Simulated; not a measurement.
# W2BiTiO8, r2SCAN: a self-consistent calculation at fixed positions

Program: an electronic-structure code (development build), plane waves with its own PAW datasets. The cell is a known structure type with other elements put in, at an estimated volume, with no exact symmetry. It was generated, and needn't be a real material.

## Input

Lengths are in Å, energies in eV and positions fractional. Keys for the starting density, mixing and convergence are left out.

```yaml
crystal:
  lattice:
    - [6.19429416, 0.0, 0.0]
    - [-2.1501763, 5.81891361, 0.0]
    - [-0.1656983, -2.13960145, 4.6321871]
  atoms:
    - { symbol: W, position: [0.0449, 0.6198, 0.3987] }
    - { symbol: W, position: [0.3816, 0.5812, 0.8943] }
    - { symbol: Bi, position: [0.7119, 0.0995, 0.6489] }
    - { symbol: Ti, position: [0.2125, 0.1007, 0.1463] }
    - { symbol: O, position: [0.167, 0.794, 0.186] }
    - { symbol: O, position: [0.943, 0.847, 0.621] }
    - { symbol: O, position: [0.796, 0.367, 0.119] }
    - { symbol: O, position: [0.204, 0.392, 0.102] }
    - { symbol: O, position: [0.497, 0.365, 0.647] }
    - { symbol: O, position: [0.66, 0.815, 0.096] }
    - { symbol: O, position: [0.047, 0.411, 0.617] }
    - { symbol: O, position: [0.371, 0.792, 0.685] }
kpoints:
  mp_grid: { grid: [3, 4, 4], shift: [0.5, 0.0, 0.5] }
magnetization:
  spin_polarized: false
scf:
  occupations: { method: fermi_dirac }
  lower_state_search: "off"
hamiltonian:
  pseudopotentials: { kind: paw }
  xc: r2scan
basis:
  ecutwfc: 500
```

## Result

- Free energy: -40260.0315 eV per cell, -3355.0026 eV per atom (its zero depends on the PAW datasets)
- Energy extrapolated to zero smearing: -40259.8739 eV per cell
- Valence electrons: 103
- k-points at the start of the run: 24
- Spin: not polarised

Electrons near each atom are the smooth valence density's integral over a sphere (radii in Å: W 1.40, Bi 1.40, Ti 1.40, O 0.95). The spheres may overlap, only waves up to 11 Å⁻¹ are summed, and the values aren't ionic charges.

| Atom | Electrons |
|---|---|
| W 1 | 13.68 |
| W 2 | 13.36 |
| Bi 3 | 12.52 |
| Ti 4 | 10.96 |
| O 5 | 5.90 |
| O 6 | 5.80 |
| O 7 | 5.76 |
| O 8 | 5.85 |
| O 9 | 5.73 |
| O 10 | 5.74 |
| O 11 | 5.76 |
| O 12 | 5.76 |

Long-wave Fourier components of the smooth valence density, as its integral over the cell times exp(-iG·r), in electrons:

| h k l | d, Å | Re | Im |
|---|---|---|---|
| 1 0 0 | 5.704 | 6.09 | -12.6 |
| 0 1 0 | 5.283 | -8.15 | 5.73 |
| 1 -1 0 | 4.952 | -11.1 | 9.22 |
| 0 0 1 | 4.632 | 0.57 | 3.19 |
| 0 1 -1 | 4.556 | -4.52 | -1.41 |
| 1 0 -1 | 3.986 | -1.34 | 5.50 |
| 1 -1 1 | 3.849 | -1.33 | 5.94 |
| 1 1 -1 | 3.328 | 13.1 | -30.8 |
| 1 0 1 | 3.302 | -18.6 | -23.5 |
| 1 1 0 | 3.290 | 4.43 | 11.3 |
| 2 -1 0 | 3.055 | -11.0 | -17.6 |
| 1 -1 -1 | 3.053 | 26.2 | 7.85 |
| 1 -2 1 | 2.950 | 13.6 | -22.0 |
| 0 1 1 | 2.927 | -0.64 | -1.75 |

This state isn't known to be the ground state.
